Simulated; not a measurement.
# Cr2Pb4O10, r2SCAN: a self-consistent calculation at fixed positions

Program: an electronic-structure code (development build), plane waves with its own PAW datasets. The cell matches entry 1530438 of the Crystallography Open Database, at 1.012 times its volume per atom.

## Input

Lengths are in Å, energies in eV and positions fractional. Keys for the starting density, mixing and convergence are left out.

```yaml
crystal:
  lattice:
    - [7.03676228, 2.85275503, 0.0]
    - [7.03676228, -2.85275503, 0.0]
    - [3.05679001, 0.0, -6.48718402]
  atoms:
    - { symbol: Cr, position: [0.1715, 0.1715, 0.347] }
    - { symbol: Cr, position: [0.8285, 0.8285, 0.653] }
    - { symbol: Pb, position: [0.5235, 0.5235, 0.734] }
    - { symbol: Pb, position: [0.4765, 0.4765, 0.266] }
    - { symbol: O, position: [0.4026, 0.9278, 0.2191] }
    - { symbol: O, position: [0.0722, 0.5974, 0.7809] }
    - { symbol: O, position: [0.5974, 0.0722, 0.7809] }
    - { symbol: O, position: [0.9278, 0.4026, 0.2191] }
    - { symbol: O, position: [0.2838, 0.2838, 0.3703] }
    - { symbol: O, position: [0.7162, 0.7162, 0.6297] }
    - { symbol: O, position: [0.25, 0.75, 0.0] }
    - { symbol: O, position: [0.75, 0.25, 0.0] }
    - { symbol: Pb, position: [0.1435, 0.1435, 0.8925] }
    - { symbol: Pb, position: [0.8565, 0.8565, 0.1075] }
    - { symbol: O, position: [0.0718, 0.0718, 0.5793] }
    - { symbol: O, position: [0.9282, 0.9282, 0.4207] }
kpoints:
  mp_grid: { grid: [4, 4, 3], shift: [0.0, 0.0, 0.0] }
magnetization:
  spin_polarized: false
scf:
  occupations: { method: fermi_dirac }
  lower_state_search: "off"
hamiltonian:
  pseudopotentials: { kind: paw }
  xc: r2scan
basis:
  ecutwfc: 500
```

## Result

- Free energy: -60134.7873 eV per cell, -3758.4242 eV per atom (its zero depends on the PAW datasets)
- Energy extrapolated to zero smearing: -60134.7872 eV per cell
- Valence electrons: 144
- k-points at the start of the run: 17
- Spin: not polarised

Electrons near each atom are the smooth valence density's integral over a sphere (radii in Å: Cr 1.40, Pb 1.40, O 0.95). The spheres may overlap, only waves up to 11 Å⁻¹ are summed, and the values aren't ionic charges.

| Atom | Electrons |
|---|---|
| Cr 1 | 16.64 |
| Cr 2 | 16.64 |
| Pb 3 | 11.84 |
| Pb 4 | 11.84 |
| O 5 | 5.68 |
| O 6 | 5.68 |
| O 7 | 5.68 |
| O 8 | 5.68 |
| O 9 | 5.70 |
| O 10 | 5.70 |
| O 11 | 5.69 |
| O 12 | 5.69 |
| Pb 13 | 11.80 |
| Pb 14 | 11.80 |
| O 15 | 5.67 |
| O 16 | 5.67 |

Long-wave Fourier components of the smooth valence density, as its integral over the cell times exp(-iG·r), in electrons:

| h k l | d, Å | Re | Im |
|---|---|---|---|
| 0 0 1 | 6.487 | -0.29 | 0.00 |
| 1 1 0 | 6.365 | 0.46 | 0.00 |
| 1 1 1 | 5.998 | 3.57 | 0.00 |
| 0 1 0 | 5.207 | 11.6 | 0.00 |
| 1 0 0 | 5.207 | 11.6 | 0.00 |
| 0 1 1 | 4.457 | -16.8 | 0.00 |
| 1 0 1 | 4.457 | -16.8 | 0.00 |
| 1 1 -1 | 3.804 | 19.0 | 0.00 |
| 0 1 -1 | 3.754 | 13.7 | 0.00 |
| 1 0 -1 | 3.754 | 13.7 | 0.00 |
| 1 1 2 | 3.571 | 23.7 | 0.00 |
| 1 2 1 | 3.557 | 3.63 | 0.00 |
| 2 1 1 | 3.557 | 3.63 | 0.00 |
| 2 2 1 | 3.510 | 31.8 | 0.00 |

This state isn't known to be the ground state.
